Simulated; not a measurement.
# Si4Hf3, r2SCAN: a self-consistent calculation at fixed positions

Program: an electronic-structure code (development build), plane waves with its own PAW datasets. The cell is a crystal's, with a point defect. It was generated, and needn't be a real material.

## Input

Lengths are in Å, energies in eV and positions fractional. Keys for the starting density, mixing and convergence are left out.

```yaml
crystal:
  lattice:
    - [6.824878, -0.040578, -0.05692]
    - [-0.022218, 3.735095, -0.046916]
    - [-0.043155, -0.064963, 5.123772]
  atoms:
    - { symbol: Si, position: [0.036288, 0.244131, 0.625455] }
    - { symbol: Si, position: [0.450815, 0.717788, 0.134269] }
    - { symbol: Si, position: [0.552563, 0.267399, 0.855044] }
    - { symbol: Si, position: [0.941207, 0.765816, 0.365592] }
    - { symbol: Hf, position: [0.200284, 0.263224, 0.159969] }
    - { symbol: Hf, position: [0.329643, 0.779871, 0.644303] }
    - { symbol: Hf, position: [0.807897, 0.763424, 0.889249] }
kpoints:
  mp_grid: { grid: [3, 5, 4], shift: [0.0, 0.5, 0.5] }
magnetization:
  spin_polarized: false
scf:
  occupations: { method: fermi_dirac }
  lower_state_search: "off"
hamiltonian:
  pseudopotentials: { kind: paw }
  xc: r2scan
basis:
  ecutwfc: 500
```

## Result

- Free energy: -49757.1888 eV per cell, -7108.1698 eV per atom (its zero depends on the PAW datasets)
- Energy extrapolated to zero smearing: -49757.1228 eV per cell
- Valence electrons: 94
- k-points at the start of the run: 30
- Spin: not polarised

Electrons near each atom are the smooth valence density's integral over a sphere (radii in Å: Si 1.40, Hf 1.40). The spheres may overlap, only waves up to 11 Å⁻¹ are summed, and the values aren't ionic charges.

| Atom | Electrons |
|---|---|
| Si 1 | 3.76 |
| Si 2 | 3.85 |
| Si 3 | 3.83 |
| Si 4 | 3.62 |
| Hf 5 | 24.18 |
| Hf 6 | 24.12 |
| Hf 7 | 24.14 |

Long-wave Fourier components of the smooth valence density, as its integral over the cell times exp(-iG·r), in electrons:

| h k l | d, Å | Re | Im |
|---|---|---|---|
| 1 0 0 | 6.824 | 4.32 | -20.7 |
| 0 0 1 | 5.122 | 15.1 | 12.9 |
| 1 0 -1 | 4.130 | 24.7 | 23.7 |
| 1 0 1 | 4.063 | -4.74 | 6.69 |
| 0 1 0 | 3.734 | 3.37 | 19.2 |
| 2 0 0 | 3.412 | -34.7 | 17.6 |
| 1 -1 0 | 3.293 | 17.8 | 7.76 |
| 1 1 0 | 3.259 | -19.4 | -7.78 |
| 0 1 -1 | 3.054 | 34.2 | -11.2 |
| 0 1 1 | 2.982 | -37.8 | -1.51 |
| 2 0 -1 | 2.862 | 13.6 | -1.92 |
| 2 0 1 | 2.818 | -36.1 | -8.89 |
| 1 1 -1 | 2.788 | -27.7 | -4.12 |
| 1 -1 1 | 2.788 | 33.8 | -18.4 |

This state isn't known to be the ground state.
